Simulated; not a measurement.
# Si4Hf4Pt4, r2SCAN: a self-consistent calculation at fixed positions

Program: an electronic-structure code (development build), plane waves with its own PAW datasets. The cell matches entry 1522277 of the Crystallography Open Database, at 1.044 times its volume per atom.

## Input

Lengths are in Å, energies in eV and positions fractional. Keys for the starting density, mixing and convergence are left out.

```yaml
crystal:
  lattice:
    - [6.643591, 0.0, 0.0]
    - [0.0, 3.939084, 0.0]
    - [0.0, 0.0, 7.614414]
  atoms:
    - { symbol: Si, position: [0.7573, 0.25, 0.6223] }
    - { symbol: Si, position: [0.7427, 0.75, 0.1223] }
    - { symbol: Si, position: [0.2573, 0.25, 0.8777] }
    - { symbol: Si, position: [0.2427, 0.75, 0.3777] }
    - { symbol: Hf, position: [0.0257, 0.25, 0.1779] }
    - { symbol: Hf, position: [0.4743, 0.75, 0.6779] }
    - { symbol: Hf, position: [0.5257, 0.25, 0.3221] }
    - { symbol: Hf, position: [0.9743, 0.75, 0.8221] }
    - { symbol: Pt, position: [0.1448, 0.25, 0.5631] }
    - { symbol: Pt, position: [0.3552, 0.75, 0.0631] }
    - { symbol: Pt, position: [0.6448, 0.25, 0.9369] }
    - { symbol: Pt, position: [0.8552, 0.75, 0.4369] }
kpoints:
  mp_grid: { grid: [3, 5, 3], shift: [0.5, 0.5, 0.5] }
magnetization:
  spin_polarized: false
scf:
  occupations: { method: fermi_dirac, width: 0.0108 }
  lower_state_search: "off"
hamiltonian:
  pseudopotentials: { kind: paw }
  xc: r2scan
basis:
  ecutwfc: 500
```

## Result

- Free energy: -115649.4619 eV per cell, -9637.4552 eV per atom (its zero depends on the PAW datasets)
- Energy extrapolated to zero smearing: -115649.4619 eV per cell
- Valence electrons: 192
- k-points at the start of the run: 12
- Spin: not polarised

Electrons near each atom are the smooth valence density's integral over a sphere (radii in Å: Si 1.40, Hf 1.40, Pt 1.40). The spheres may overlap, only waves up to 11 Å⁻¹ are summed, and the values aren't ionic charges.

| Atom | Electrons |
|---|---|
| Si 1 | 3.81 |
| Si 2 | 3.81 |
| Si 3 | 3.81 |
| Si 4 | 3.81 |
| Hf 5 | 23.93 |
| Hf 6 | 23.93 |
| Hf 7 | 23.93 |
| Hf 8 | 23.93 |
| Pt 9 | 17.23 |
| Pt 10 | 17.23 |
| Pt 11 | 17.23 |
| Pt 12 | 17.23 |

Long-wave Fourier components of the smooth valence density, as its integral over the cell times exp(-iG·r), in electrons:

| h k l | d, Å | Re | Im |
|---|---|---|---|
| 1 0 1 | 5.006 | 4.23 | 0.00 |
| 1 0 -1 | 5.006 | 4.23 | 0.00 |
| 0 0 2 | 3.807 | -12.0 | 0.00 |
| 0 1 1 | 3.499 | -44.9 | 0.00 |
| 0 1 -1 | 3.499 | 44.9 | 0.00 |
| 2 0 0 | 3.322 | 52.8 | 0.00 |
| 1 0 2 | 3.303 | -30.3 | 0.00 |
| 1 0 -2 | 3.303 | 30.3 | 0.00 |
| 1 1 1 | 3.096 | 24.2 | 0.00 |
| 1 1 -1 | 3.096 | 24.2 | 0.00 |
| 1 -1 1 | 3.096 | -24.2 | 0.00 |
| 1 -1 -1 | 3.096 | -24.2 | 0.00 |
| 2 0 1 | 3.045 | -3.68 | 0.00 |
| 2 0 -1 | 3.045 | 3.68 | 0.00 |

This state isn't known to be the ground state.
